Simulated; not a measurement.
# O10U2C2, PBE: a self-consistent calculation at fixed positions

Program: an electronic-structure code (development build), plane waves with its own PAW datasets. The cell matches entry 1534362 of the Crystallography Open Database, at 1.000 times its volume per atom.

## Input

Lengths are in Å, energies in eV and positions fractional. Keys for the starting density, mixing and convergence are left out.

```yaml
crystal:
  lattice:
    - [4.845, 0.0, 0.0]
    - [0.0, 9.205, 0.0]
    - [0.0, 0.0, 4.296]
  atoms:
    - { symbol: O, position: [0.021, 0.25, 0.75] }
    - { symbol: O, position: [0.479, 0.25, 0.75] }
    - { symbol: O, position: [0.521, 0.75, 0.25] }
    - { symbol: O, position: [0.979, 0.75, 0.25] }
    - { symbol: O, position: [0.25, 0.96, 0.75] }
    - { symbol: O, position: [0.25, 0.54, 0.75] }
    - { symbol: O, position: [0.75, 0.04, 0.25] }
    - { symbol: O, position: [0.75, 0.46, 0.25] }
    - { symbol: U, position: [0.25, 0.75, 0.75] }
    - { symbol: U, position: [0.75, 0.25, 0.25] }
    - { symbol: O, position: [0.25, 0.25, 0.303] }
    - { symbol: O, position: [0.75, 0.75, 0.697] }
    - { symbol: C, position: [0.25, 0.25, 0.601] }
    - { symbol: C, position: [0.75, 0.75, 0.399] }
kpoints:
  mp_grid: { grid: [4, 2, 4], shift: [0.5, 0.0, 0.0] }
magnetization:
  spin_polarized: false
scf:
  occupations: { method: fermi_dirac }
  lower_state_search: "off"
hamiltonian:
  pseudopotentials: { kind: paw }
  xc: pbe
basis:
  ecutwfc: 420
```

## Result

- Free energy: -34363.1355 eV per cell, -2454.5097 eV per atom (its zero depends on the PAW datasets)
- Energy extrapolated to zero smearing: -34363.1351 eV per cell
- Valence electrons: 96
- k-points at the start of the run: 12
- Spin: not polarised

Electrons near each atom are the smooth valence density's integral over a sphere (radii in Å: O 0.95, U 1.40, C 1.06). The spheres may overlap, only waves up to 11 Å⁻¹ are summed, and the values aren't ionic charges.

| Atom | Electrons |
|---|---|
| O 1 | 5.96 |
| O 2 | 5.96 |
| O 3 | 5.96 |
| O 4 | 5.96 |
| O 5 | 5.61 |
| O 6 | 5.61 |
| O 7 | 5.61 |
| O 8 | 5.61 |
| U 9 | 11.30 |
| U 10 | 11.30 |
| O 11 | 5.98 |
| O 12 | 5.98 |
| C 13 | 6.04 |
| C 14 | 6.04 |

Long-wave Fourier components of the smooth valence density, as the integral over the cell of the density times exp(-iG·r), in electrons:

| h k l | d, Å | Re | Im |
|---|---|---|---|
| 0 2 0 | 4.603 | -36.2 | 0.00 |
| 0 0 1 | 4.296 | -7.78 | 0.00 |
| 1 1 0 | 4.287 | 3.33 | 0.00 |
| 1 -1 0 | 4.287 | -3.33 | 0.00 |
| 0 1 1 | 3.893 | -6.61 | 0.00 |
| 0 1 -1 | 3.893 | 6.61 | 0.00 |
| 1 0 1 | 3.214 | 26.7 | 0.00 |
| 1 0 -1 | 3.214 | -26.7 | 0.00 |
| 0 2 1 | 3.140 | 6.47 | 0.00 |
| 0 2 -1 | 3.140 | 6.47 | 0.00 |
| 1 1 1 | 3.035 | 6.05 | 0.00 |
| 1 1 -1 | 3.035 | 6.05 | 0.00 |
| 1 -1 1 | 3.035 | -6.05 | 0.00 |
| 1 -1 -1 | 3.035 | -6.05 | 0.00 |

This state isn't known to be the ground state.
